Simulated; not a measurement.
# Ge2CaAu2, PBE: a self-consistent calculation at fixed positions

Program: an electronic-structure code (development build), plane waves with its own PAW datasets. The cell is a known structure type with other elements put in, then strained and with its atoms displaced. It was generated, and needn't be a real material.

## Input

Lengths are in Å, energies in eV and positions fractional. Keys for the starting density, mixing and convergence are left out.

```yaml
crystal:
  lattice:
    - [-0.011062, 4.386388, -0.003758]
    - [4.356553, -0.011062, -0.009871]
    - [2.184479, 2.19213, -5.192703]
  atoms:
    - { symbol: Ge, position: [0.396635, 0.386818, 0.269295] }
    - { symbol: Ge, position: [0.578285, 0.636908, 0.789219] }
    - { symbol: Ca, position: [0.994198, 0.963984, 0.007545] }
    - { symbol: Au, position: [0.796709, 0.266157, 0.533126] }
    - { symbol: Au, position: [0.251271, 0.764129, 0.502033] }
kpoints:
  mp_grid: { grid: [5, 5, 4], shift: [0.5, 0.5, 0.5] }
magnetization:
  spin_polarized: false
scf:
  occupations: { method: fermi_dirac }
  lower_state_search: "off"
hamiltonian:
  pseudopotentials: { kind: paw }
  xc: pbe
basis:
  ecutwfc: 420
```

## Result

- Free energy: -36707.3546 eV per cell, -7341.4709 eV per atom (its zero depends on the PAW datasets)
- Energy extrapolated to zero smearing: -36707.3260 eV per cell
- Valence electrons: 76
- k-points at the start of the run: 50
- Spin: not polarised

Electrons near each atom are the smooth valence density's integral over a sphere (radii in Å: Ge 1.40, Ca 1.40, Au 1.40). The spheres may overlap, only waves up to 11 Å⁻¹ are summed, and the values aren't ionic charges.

| Atom | Electrons |
|---|---|
| Ge 1 | 13.26 |
| Ge 2 | 13.14 |
| Ca 3 | 8.42 |
| Au 4 | 18.04 |
| Au 5 | 18.03 |

Long-wave Fourier components of the smooth valence density, as its integral over the cell times exp(-iG·r), in electrons:

| h k l | d, Å | Re | Im |
|---|---|---|---|
| 0 0 1 | 5.186 | -22.3 | 2.86 |
| 1 0 1 | 4.042 | -12.9 | 3.09 |
| 1 0 0 | 4.037 | -7.80 | -1.82 |
| 0 1 1 | 4.023 | -6.47 | 4.91 |
| 0 1 0 | 4.010 | -9.17 | 2.76 |
| 1 -1 0 | 3.099 | 0.77 | 3.19 |
| 1 1 1 | 3.083 | 2.84 | 5.91 |
| 1 0 2 | 2.717 | 25.0 | -6.82 |
| 0 1 2 | 2.714 | 11.0 | -2.74 |
| 1 0 -1 | 2.713 | 12.6 | 2.73 |
| 0 1 -1 | 2.702 | 14.8 | 2.65 |
| 1 -1 -1 | 2.663 | 30.4 | 2.04 |
| 1 -1 1 | 2.658 | 22.0 | -4.46 |
| 1 1 2 | 2.655 | 20.9 | -7.39 |

This state isn't known to be the ground state.
